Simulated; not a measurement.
# Br2O4U2, PBE: a self-consistent calculation at fixed positions

Program: an electronic-structure code (development build), plane waves with its own PAW datasets. The cell matches entry 2106379 of the Crystallography Open Database, at 1.011 times its volume per atom.

## Input

Lengths are in Å, energies in eV and positions fractional. Keys for the starting density, mixing and convergence are left out.

```yaml
crystal:
  lattice:
    - [4.121342, 0.0, 0.0]
    - [2.060671, -10.137738, 0.0]
    - [0.0, 0.0, -3.994871]
  atoms:
    - { symbol: Br, position: [0.18534, 0.62932, 0.75] }
    - { symbol: Br, position: [0.81466, 0.37068, 0.25] }
    - { symbol: O, position: [0.03554, 0.92892, 0.75] }
    - { symbol: O, position: [0.96446, 0.07108, 0.25] }
    - { symbol: U, position: [0.92182, 0.15636, 0.75] }
    - { symbol: U, position: [0.07818, 0.84364, 0.25] }
    - { symbol: O, position: [0.41922, 0.16156, 0.75] }
    - { symbol: O, position: [0.58078, 0.83844, 0.25] }
kpoints:
  mp_grid: { grid: [5, 2, 5], shift: [0.0, 0.0, 0.0] }
magnetization:
  spin_polarized: false
scf:
  occupations: { method: fermi_dirac }
  lower_state_search: "off"
hamiltonian:
  pseudopotentials: { kind: paw }
  xc: pbe
basis:
  ecutwfc: 420
```

## Result

- Free energy: -36028.4461 eV per cell, -4503.5558 eV per atom (its zero depends on the PAW datasets)
- Energy extrapolated to zero smearing: -36028.2160 eV per cell
- Valence electrons: 66
- k-points at the start of the run: 18
- Spin: not polarised

Electrons near each atom are the smooth valence density's integral over a sphere (radii in Å: Br 1.40, O 0.95, U 1.40). The spheres may overlap, only waves up to 11 Å⁻¹ are summed, and the values aren't ionic charges.

| Atom | Electrons |
|---|---|
| Br 1 | 6.07 |
| Br 2 | 6.07 |
| O 3 | 5.76 |
| O 4 | 5.76 |
| U 5 | 11.18 |
| U 6 | 11.18 |
| O 7 | 5.76 |
| O 8 | 5.76 |

Long-wave Fourier components of the smooth valence density, as the integral over the cell of the density times exp(-iG·r), in electrons:

| h k l | d, Å | Re | Im |
|---|---|---|---|
| 0 1 0 | 10.138 | 21.8 | 0.00 |
| 0 2 0 | 5.069 | -5.89 | 0.00 |
| 1 0 0 | 4.039 | 18.4 | 0.00 |
| 1 1 0 | 4.039 | 18.4 | 0.00 |
| 0 1 1 | 3.717 | 10.4 | 0.00 |
| 0 1 -1 | 3.717 | -10.4 | 0.00 |
| 1 2 0 | 3.519 | 1.66 | 0.00 |
| 1 -1 0 | 3.519 | 1.66 | 0.00 |
| 0 3 0 | 3.379 | -14.6 | 0.00 |
| 0 2 1 | 3.138 | 18.0 | 0.00 |
| 0 2 -1 | 3.138 | -18.0 | 0.00 |
| 1 3 0 | 2.890 | 7.82 | 0.00 |
| 1 -2 0 | 2.890 | 7.82 | 0.00 |
| 1 0 1 | 2.840 | 6.15 | 0.00 |

This state isn't known to be the ground state.
